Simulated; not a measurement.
# Co3YbB2, a composed functional: a self-consistent calculation at fixed positions

Program: an electronic-structure code (development build), plane waves with its own PAW datasets. The cell is strained, with displaced atoms. It was generated, and needn't be a real material.

## Input

Lengths are in Å, energies in eV and positions fractional. Keys for the starting density, mixing and convergence are left out.

```yaml
crystal:
  lattice:
    - [5.072628, 0.053045, -0.070065]
    - [-2.490375, 4.385226, 0.04285]
    - [-0.042446, 0.005469, 3.080041]
  atoms:
    - { symbol: Co, position: [0.491446, 0.021826, 0.500675] }
    - { symbol: Co, position: [0.482536, 0.48881, 0.453857] }
    - { symbol: Co, position: [0.011778, 0.540174, 0.51825] }
    - { symbol: Yb, position: [0.019834, 0.947904, 0.999663] }
    - { symbol: B, position: [0.301892, 0.680118, 0.02999] }
    - { symbol: B, position: [0.673667, 0.345023, 0.048284] }
kpoints:
  mp_grid: { grid: [4, 4, 6], shift: [0.0, 0.5, 0.5] }
magnetization:
  spin_polarized: false
scf:
  occupations: { method: fermi_dirac }
  lower_state_search: "off"
hamiltonian:
  pseudopotentials: { kind: paw }
  xc: { exchange: pbe, correlation: lda }
basis:
  ecutwfc: 420
```

## Result

- Free energy: -29662.4371 eV per cell, -4943.7395 eV per atom (its zero depends on the PAW datasets)
- Energy extrapolated to zero smearing: -29662.3105 eV per cell
- Valence electrons: 81
- k-points at the start of the run: 48
- Spin: not polarised

Electrons near each atom are the smooth valence density's integral over a sphere (radii in Å: Co 1.39, Yb 1.40, B 1.15). The spheres may overlap, only waves up to 11 Å⁻¹ are summed, and the values aren't ionic charges.

| Atom | Electrons |
|---|---|
| Co 1 | 17.26 |
| Co 2 | 17.19 |
| Co 3 | 17.48 |
| Yb 4 | 22.43 |
| B 5 | 3.04 |
| B 6 | 3.02 |

Long-wave Fourier components of the smooth valence density, as its integral over the cell times exp(-iG·r), in electrons:

| h k l | d, Å | Re | Im |
|---|---|---|---|
| 1 0 0 | 4.436 | 3.29 | -6.10 |
| 0 1 0 | 4.411 | 2.24 | 7.17 |
| 1 -1 0 | 4.357 | 0.97 | -13.8 |
| 0 0 1 | 3.079 | -18.3 | -2.93 |
| 1 1 0 | 2.567 | 5.44 | 9.77 |
| 1 0 -1 | 2.556 | 25.1 | -4.10 |
| 1 -1 -1 | 2.546 | 23.3 | 1.54 |
| 2 -1 0 | 2.535 | 2.48 | -7.62 |
| 0 1 1 | 2.530 | 22.9 | 6.69 |
| 1 -2 0 | 2.521 | 0.38 | -8.36 |
| 0 1 -1 | 2.520 | 24.1 | 1.94 |
| 1 0 1 | 2.504 | 24.5 | 5.55 |
| 1 -1 1 | 2.485 | 23.5 | -6.97 |
| 2 0 0 | 2.218 | 42.6 | -1.62 |

This state isn't known to be the ground state.
